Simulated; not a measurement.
# Lu2Cl2O4H4, PBE: a self-consistent calculation at fixed positions

Program: an electronic-structure code (development build), plane waves with its own PAW datasets. The cell is disordered. It was generated, and needn't be a real material.

## Input

Lengths are in Å, energies in eV and positions fractional. Keys for the starting density, mixing and convergence are left out.

```yaml
crystal:
  lattice:
    - [5.025213, 1.10071, 0.953013]
    - [0.341759, 5.920112, 0.787203]
    - [0.331914, -0.49163, 4.969059]
  atoms:
    - { symbol: Lu, position: [0.219167, 0.982423, 0.898074] }
    - { symbol: Lu, position: [0.581407, 0.387002, 0.916586] }
    - { symbol: Cl, position: [0.240975, 0.564529, 0.51569] }
    - { symbol: Cl, position: [0.81578, 0.768556, 0.791861] }
    - { symbol: O, position: [0.022086, 0.183496, 0.404751] }
    - { symbol: O, position: [0.880694, 0.506627, 0.443716] }
    - { symbol: H, position: [0.892537, 0.011809, 0.594897] }
    - { symbol: H, position: [0.060621, 0.403502, 0.793666] }
    - { symbol: O, position: [0.659058, 0.20846, 0.406209] }
    - { symbol: O, position: [0.369639, 0.856274, 0.368738] }
    - { symbol: H, position: [0.233454, 0.325168, 0.297651] }
    - { symbol: H, position: [0.661039, 0.826392, 0.164505] }
kpoints:
  mp_grid: { grid: [4, 3, 4], shift: [0.5, 0.0, 0.5] }
magnetization:
  spin_polarized: false
scf:
  occupations: { method: fermi_dirac }
  lower_state_search: "off"
hamiltonian:
  pseudopotentials: { kind: paw }
  xc: pbe
basis:
  ecutwfc: 420
```

## Result

- Free energy: -33942.5452 eV per cell, -2828.5454 eV per atom (its zero depends on the PAW datasets)
- Energy extrapolated to zero smearing: -33942.4369 eV per cell
- Valence electrons: 92
- k-points at the start of the run: 24
- Spin: not polarised

Electrons near each atom are the smooth valence density's integral over a sphere (radii in Å: Lu 1.40, Cl 1.28, O 0.95, H 0.66). The spheres may overlap, only waves up to 11 Å⁻¹ are summed, and the values aren't ionic charges.

| Atom | Electrons |
|---|---|
| Lu 1 | 22.61 |
| Lu 2 | 22.64 |
| Cl 3 | 6.31 |
| Cl 4 | 6.32 |
| O 5 | 5.37 |
| O 6 | 5.41 |
| H 7 | 0.52 |
| H 8 | 0.58 |
| O 9 | 5.39 |
| O 10 | 5.43 |
| H 11 | 0.53 |
| H 12 | 0.46 |

Long-wave Fourier components of the smooth valence density, as its integral over the cell times exp(-iG·r), in electrons:

| h k l | d, Å | Re | Im |
|---|---|---|---|
| 0 1 0 | 5.728 | 2.19 | -10.4 |
| 1 0 0 | 4.886 | -8.22 | -7.17 |
| 0 0 1 | 4.875 | 13.2 | 16.6 |
| 1 1 0 | 4.389 | 23.4 | -17.4 |
| 1 0 1 | 3.914 | -11.3 | -8.19 |
| 0 1 -1 | 3.767 | 7.47 | -6.09 |
| 0 1 1 | 3.661 | 4.82 | -2.93 |
| 1 1 1 | 3.595 | 17.6 | 0.20 |
| 1 -1 0 | 3.282 | 0.63 | -31.0 |
| 1 0 -1 | 3.121 | -16.5 | -2.17 |
| 1 1 -1 | 3.007 | 13.6 | -14.9 |
| 1 -1 1 | 2.960 | 34.4 | -18.5 |
| 0 2 0 | 2.864 | 14.7 | 18.6 |
| 1 2 0 | 2.852 | 1.07 | -36.6 |

This state isn't known to be the ground state.
